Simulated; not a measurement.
# Cs, PBE: a self-consistent calculation at fixed positions

Program: an electronic-structure code (development build), plane waves with its own PAW datasets. The system is an isolated atom, molecule or cluster in a periodic box.

## Input

Lengths are in Å, energies in eV and positions fractional. Keys for the starting density, mixing and convergence are left out.

```yaml
crystal:
  lattice:
    - [10.950466, 0.0, 0.0]
    - [0.0, 10.950466, 0.0]
    - [0.0, 0.0, 10.950466]
  atoms:
    - { symbol: Cs, position: [0.5, 0.5, 0.5], spin: 1.0 }
kpoints:
  mp_grid: { grid: [1, 1, 1], shift: [0.0, 0.0, 0.0] }
magnetization:
  spin_polarized: true
scf:
  occupations: { method: fermi_dirac }
hamiltonian:
  pseudopotentials: { kind: paw }
  xc: pbe
basis:
  ecutwfc: 420
```

## Result

- Free energy: -5670.1507 eV per cell, -5670.1507 eV per atom (its zero depends on the PAW datasets)
- Energy extrapolated to zero smearing: -5670.0814 eV per cell
- Valence electrons: 9
- k-points at the start of the run: 1
- Spin: collinear, with every site's spin moment under 0.01 μB

Electrons near each atom are the smooth valence density's integral over a sphere (radii in Å: Cs 1.40). The spheres may overlap, only waves up to 11 Å⁻¹ are summed, and the values aren't ionic charges.

| Atom | Electrons |
|---|---|
| Cs 1 | 6.65 |

Long-wave Fourier components of the smooth valence density, as its integral over the cell times exp(-iG·r), in electrons:

| h k l | d, Å | Re | Im |
|---|---|---|---|
| 0 0 1 | 10.950 | -7.98 | 0.00 |
| 0 1 0 | 10.950 | -7.98 | 0.00 |
| 1 0 0 | 10.950 | -7.98 | 0.00 |
| 0 1 1 | 7.743 | 7.21 | 0.00 |
| 0 1 -1 | 7.743 | 7.21 | 0.00 |
| 1 0 1 | 7.743 | 7.21 | 0.00 |
| 1 0 -1 | 7.743 | 7.21 | 0.00 |
| 1 1 0 | 7.743 | 7.21 | 0.00 |
| 1 -1 0 | 7.743 | 7.21 | 0.00 |
| 1 1 1 | 6.322 | -6.59 | 0.00 |
| 1 1 -1 | 6.322 | -6.59 | 0.00 |
| 1 -1 1 | 6.322 | -6.59 | 0.00 |
| 1 -1 -1 | 6.322 | -6.59 | 0.00 |
| 0 0 2 | 5.475 | 6.09 | 0.00 |

This state isn't known to be the ground state.
